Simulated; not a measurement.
# Bi2Au2Tb2, PBEsol: a self-consistent calculation at fixed positions

Program: an electronic-structure code (development build), plane waves with its own PAW datasets. The cell is a known structure type with other elements put in, at an estimated volume. It was generated, and needn't be a real material.

## Input

Lengths are in Å, energies in eV and positions fractional. Keys for the starting density, mixing and convergence are left out.

```yaml
crystal:
  lattice:
    - [4.71960224, 0.0, 0.0]
    - [-2.35980062, 4.08729893, 0.0]
    - [0.0, 0.0, 7.87632584]
  atoms:
    - { symbol: Bi, position: [0.3333, 0.6667, 0.25] }
    - { symbol: Bi, position: [0.6666, 0.3333, 0.75] }
    - { symbol: Au, position: [0.3333, 0.6667, 0.75] }
    - { symbol: Au, position: [0.6666, 0.3333, 0.25] }
    - { symbol: Tb, position: [0.0, 0.0, 0.0] }
    - { symbol: Tb, position: [0.0, 0.0, 0.5] }
kpoints:
  mp_grid: { grid: [5, 5, 3], shift: [0.0, 0.0, 0.0] }
magnetization:
  spin_polarized: false
scf:
  occupations: { method: gaussian, width: 0.0161 }
  lower_state_search: "off"
hamiltonian:
  pseudopotentials: { kind: paw }
  xc: pbesol
basis:
  ecutwfc: 420
```

## Result

- Free energy: -70165.2265 eV per cell, -11694.2044 eV per atom (its zero depends on the PAW datasets)
- Energy extrapolated to zero smearing: -70165.2115 eV per cell
- Valence electrons: 106
- k-points at the start of the run: 18
- Spin: not polarised

Electrons near each atom are the smooth valence density's integral over a sphere (radii in Å: Bi 1.40, Au 1.40, Tb 1.40). The spheres may overlap, only waves up to 11 Å⁻¹ are summed, and the values aren't ionic charges.

| Atom | Electrons |
|---|---|
| Bi 1 | 13.06 |
| Bi 2 | 13.06 |
| Au 3 | 17.95 |
| Au 4 | 17.95 |
| Tb 5 | 16.82 |
| Tb 6 | 16.82 |

Long-wave Fourier components of the smooth valence density, as its integral over the cell times exp(-iG·r), in electrons:

| h k l | d, Å | Re | Im |
|---|---|---|---|
| 0 1 0 | 4.087 | 3.34 | 0.00 |
| 1 0 0 | 4.087 | 3.32 | -0.01 |
| 1 -1 0 | 4.087 | 3.32 | -0.01 |
| 0 0 2 | 3.938 | -20.7 | 0.00 |
| 0 1 1 | 3.628 | -7.03 | 0.00 |
| 0 1 -1 | 3.628 | 7.03 | 0.00 |
| 1 -1 1 | 3.628 | -7.03 | 0.00 |
| 1 -1 -1 | 3.628 | 7.03 | 0.00 |
| 1 0 1 | 3.628 | 7.03 | 0.00 |
| 1 0 -1 | 3.628 | -7.03 | 0.00 |
| 0 1 2 | 2.836 | 40.8 | 0.00 |
| 0 1 -2 | 2.836 | 40.8 | 0.00 |
| 1 0 2 | 2.836 | 40.8 | 0.01 |
| 1 0 -2 | 2.836 | 40.8 | 0.01 |

This state isn't known to be the ground state.
